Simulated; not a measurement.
# LiIrF6, r2SCAN: a self-consistent calculation at fixed positions

Program: an electronic-structure code (development build), plane waves with its own PAW datasets. The cell matches entry 1531409 of the Crystallography Open Database, at 1.018 times its volume per atom.

## Input

Lengths are in Å, energies in eV and positions fractional. Keys for the starting density, mixing and convergence are left out.

```yaml
crystal:
  lattice:
    - [2.545773, 4.409409, 0.0]
    - [-2.545773, 4.409409, 0.0]
    - [-2.545773, 1.4698, 4.568981]
  atoms:
    - { symbol: Li, position: [0.5, 0.0, 0.5] }
    - { symbol: Ir, position: [0.0, 0.0, 0.0] }
    - { symbol: F, position: [0.238, 0.1248, 0.7609] }
    - { symbol: F, position: [0.6372, 0.4771, 0.7609] }
    - { symbol: F, position: [0.8857, 0.8763, 0.7609] }
    - { symbol: F, position: [0.762, 0.8752, 0.2391] }
    - { symbol: F, position: [0.3628, 0.5229, 0.2391] }
    - { symbol: F, position: [0.1143, 0.1237, 0.2391] }
kpoints:
  mp_grid: { grid: [4, 5, 4], shift: [0.5, 0.5, 0.0] }
magnetization:
  spin_polarized: false
scf:
  occupations: { method: fermi_dirac, width: 0.0673 }
  lower_state_search: "off"
hamiltonian:
  pseudopotentials: { kind: paw }
  xc: r2scan
total_charge: 2
basis:
  ecutwfc: 500
```

## Result

- Free energy: -17014.7965 eV per cell, -2126.8496 eV per atom (its zero depends on the PAW datasets)
- Energy extrapolated to zero smearing: -17014.7014 eV per cell
- Valence electrons: 60
- k-points at the start of the run: 40
- Spin: not polarised

Electrons near each atom are the smooth valence density's integral over a sphere (radii in Å: Li 1.40, Ir 1.40, F 0.96). The spheres may overlap, only waves up to 11 Å⁻¹ are summed, and the values aren't ionic charges.

| Atom | Electrons |
|---|---|
| Li 1 | 3.03 |
| Ir 2 | 16.42 |
| F 3 | 6.58 |
| F 4 | 6.58 |
| F 5 | 6.58 |
| F 6 | 6.58 |
| F 7 | 6.58 |
| F 8 | 6.58 |

Long-wave Fourier components of the smooth valence density, as its integral over the cell times exp(-iG·r), in electrons:

| h k l | d, Å | Re | Im |
|---|---|---|---|
| 0 0 1 | 4.569 | 12.9 | 0.00 |
| 0 1 1 | 4.198 | 12.0 | 0.00 |
| 1 1 0 | 4.198 | 12.0 | 0.00 |
| 1 0 0 | 4.198 | 12.0 | 0.00 |
| 1 0 -1 | 3.708 | 18.1 | 0.00 |
| 1 1 1 | 3.708 | 18.1 | 0.00 |
| 0 1 0 | 3.708 | 18.1 | 0.00 |
| 0 1 2 | 2.706 | 6.13 | 0.00 |
| 1 0 1 | 2.706 | 6.13 | 0.00 |
| 1 1 -1 | 2.706 | 6.13 | 0.00 |
| 1 2 1 | 2.546 | -3.80 | 0.00 |
| 1 -1 -1 | 2.546 | -3.80 | 0.00 |
| 2 1 0 | 2.546 | -3.80 | 0.00 |
| 1 0 -2 | 2.328 | 4.41 | 0.00 |

This state isn't known to be the ground state.
